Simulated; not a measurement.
# Cr2Ca2F12, PBE: a self-consistent calculation at fixed positions

Program: an electronic-structure code (development build), plane waves with its own PAW datasets. The cell matches entry 1525280 of the Crystallography Open Database, at 0.970 times its volume per atom.

## Input

Lengths are in Å, energies in eV and positions fractional. Keys for the starting density, mixing and convergence are left out.

```yaml
crystal:
  lattice:
    - [2.64063912, -1.52457319, 9.33857867]
    - [-2.64063912, 1.52457319, 4.66928934]
    - [2.64063912, 4.57371958, 0.0]
  atoms:
    - { symbol: Cr, position: [0.0, 0.0, 0.0] }
    - { symbol: Cr, position: [0.5, 0.0, 0.5] }
    - { symbol: Ca, position: [0.0, 0.5, 0.5] }
    - { symbol: Ca, position: [0.5, 0.5, 0.0] }
    - { symbol: F, position: [0.0725, 0.63, 0.1475] }
    - { symbol: F, position: [0.5725, 0.63, 0.6475] }
    - { symbol: F, position: [0.2775, 0.22, 0.6475] }
    - { symbol: F, position: [0.7775, 0.22, 0.1475] }
    - { symbol: F, position: [0.425, 0.925, 0.205] }
    - { symbol: F, position: [0.925, 0.925, 0.705] }
    - { symbol: F, position: [0.4275, 0.37, 0.3525] }
    - { symbol: F, position: [0.9275, 0.37, 0.8525] }
    - { symbol: F, position: [0.2225, 0.78, 0.8525] }
    - { symbol: F, position: [0.7225, 0.78, 0.3525] }
    - { symbol: F, position: [0.075, 0.075, 0.295] }
    - { symbol: F, position: [0.575, 0.075, 0.795] }
kpoints:
  mp_grid: { grid: [3, 4, 4], shift: [0.0, 0.5, 0.5] }
magnetization:
  spin_polarized: true
scf:
  occupations: { method: fermi_dirac, width: 0.1159 }
hamiltonian:
  pseudopotentials: { kind: paw }
  xc: pbe
basis:
  ecutwfc: 420
```

## Result

- Free energy: -20104.8922 eV per cell, -1256.5558 eV per atom (its zero depends on the PAW datasets)
- Energy extrapolated to zero smearing: -20104.6811 eV per cell
- Valence electrons: 132
- k-points at the start of the run: 24
- Spin: collinear
- Total spin moment of the cell: about 4.0 μB

Electrons near each atom are the smooth valence density's integral over a sphere (radii in Å: Cr 1.40, Ca 1.40, F 0.96). The spheres may overlap, only waves up to 11 Å⁻¹ are summed, and the values aren't ionic charges. The spin moments are the program's own, from other spheres that don't overlap.

| Atom | Electrons | Spin moment, μB |
|---|---|---|
| Cr 1 | 14.52 | 1.66 |
| Cr 2 | 14.52 | 1.66 |
| Ca 3 | 8.53 | 0.00 |
| Ca 4 | 8.53 | 0.00 |
| F 5 | 6.70 | 0.00 |
| F 6 | 6.70 | 0.00 |
| F 7 | 6.70 | 0.00 |
| F 8 | 6.70 | 0.00 |
| F 9 | 6.70 | 0.00 |
| F 10 | 6.70 | 0.00 |
| F 11 | 6.70 | 0.00 |
| F 12 | 6.70 | 0.00 |
| F 13 | 6.70 | 0.00 |
| F 14 | 6.70 | 0.00 |
| F 15 | 6.70 | 0.00 |
| F 16 | 6.70 | 0.00 |

Long-wave Fourier components of the smooth valence density, as its integral over the cell times exp(-iG·r), in electrons:

| h k l | d, Å | Re | Im |
|---|---|---|---|
| 2 1 0 | 4.669 | 19.7 | 0.00 |
| 1 0 1 | 4.348 | 17.5 | 0.00 |
| 0 1 0 | 4.348 | 17.5 | 0.00 |
| 1 0 -1 | 4.348 | 17.5 | 0.00 |
| 1 1 -1 | 3.829 | 40.1 | 0.00 |
| 2 0 0 | 3.829 | 40.1 | 0.00 |
| 1 1 1 | 3.829 | 40.1 | 0.00 |
| 2 2 0 | 2.780 | 25.0 | 0.00 |
| 3 1 1 | 2.780 | 25.0 | 0.00 |
| 3 1 -1 | 2.780 | 25.0 | 0.00 |
| 1 -1 1 | 2.641 | -1.58 | 0.00 |
| 0 0 2 | 2.641 | -1.58 | 0.00 |
| 1 -1 -1 | 2.641 | -1.58 | 0.00 |
| 3 2 -1 | 2.389 | 0.42 | 0.00 |

This state isn't known to be the ground state.
